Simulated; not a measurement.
# B2Os3Y, PBE: a self-consistent calculation at fixed positions

Program: an electronic-structure code (development build), plane waves with its own PAW datasets. The cell is a known structure type with other elements put in, then strained and with its atoms displaced. It was generated, and needn't be a real material.

## Input

Lengths are in Å, energies in eV and positions fractional. Keys for the starting density, mixing and convergence are left out.

```yaml
crystal:
  lattice:
    - [5.684568, 0.017002, -0.034305]
    - [-2.827559, 4.804059, 0.025476]
    - [-0.019268, 0.005399, 3.188382]
  atoms:
    - { symbol: B, position: [0.302933, 0.631664, 0.082008] }
    - { symbol: B, position: [0.632007, 0.337946, 0.05768] }
    - { symbol: Os, position: [0.485163, 0.019901, 0.56558] }
    - { symbol: Os, position: [0.504177, 0.495157, 0.493734] }
    - { symbol: Os, position: [0.949609, 0.511587, 0.422353] }
    - { symbol: "Y", position: [0.000844, 0.066404, 0.056896] }
kpoints:
  mp_grid: { grid: [4, 4, 6], shift: [0.0, 0.5, 0.0] }
magnetization:
  spin_polarized: false
scf:
  occupations: { method: fermi_dirac, width: 0.0429 }
  lower_state_search: "off"
hamiltonian:
  pseudopotentials: { kind: paw }
  xc: pbe
basis:
  ecutwfc: 420
```

## Result

- Free energy: -38313.5775 eV per cell, -6385.5963 eV per atom (its zero depends on the PAW datasets)
- Energy extrapolated to zero smearing: -38313.5635 eV per cell
- Valence electrons: 65
- k-points at the start of the run: 48
- Spin: not polarised

Electrons near each atom are the smooth valence density's integral over a sphere (radii in Å: B 1.15, Os 1.40, Y 1.40). The spheres may overlap, only waves up to 11 Å⁻¹ are summed, and the values aren't ionic charges.

| Atom | Electrons |
|---|---|
| B 1 | 2.98 |
| B 2 | 3.65 |
| Os 3 | 14.93 |
| Os 4 | 15.28 |
| Os 5 | 15.22 |
| Y 6 | 8.94 |

Long-wave Fourier components of the smooth valence density, as its integral over the cell times exp(-iG·r), in electrons:

| h k l | d, Å | Re | Im |
|---|---|---|---|
| 1 0 0 | 4.907 | -7.59 | 2.64 |
| 1 -1 0 | 4.881 | -5.90 | -5.33 |
| 0 1 0 | 4.812 | -8.14 | -4.58 |
| 0 0 1 | 3.188 | -18.9 | -4.47 |
| 2 -1 0 | 2.842 | -0.22 | 0.43 |
| 1 1 0 | 2.801 | -1.62 | -2.98 |
| 1 -2 0 | 2.787 | -3.28 | 5.17 |
| 1 -1 -1 | 2.684 | 8.83 | 7.32 |
| 1 0 -1 | 2.684 | 10.6 | 5.69 |
| 1 0 1 | 2.663 | 12.9 | -9.39 |
| 0 1 1 | 2.662 | 10.4 | 5.22 |
| 1 -1 1 | 2.655 | 8.67 | 5.16 |
| 0 1 -1 | 2.654 | 10.3 | -7.69 |
| 2 0 0 | 2.454 | 22.9 | 4.71 |

This state isn't known to be the ground state.
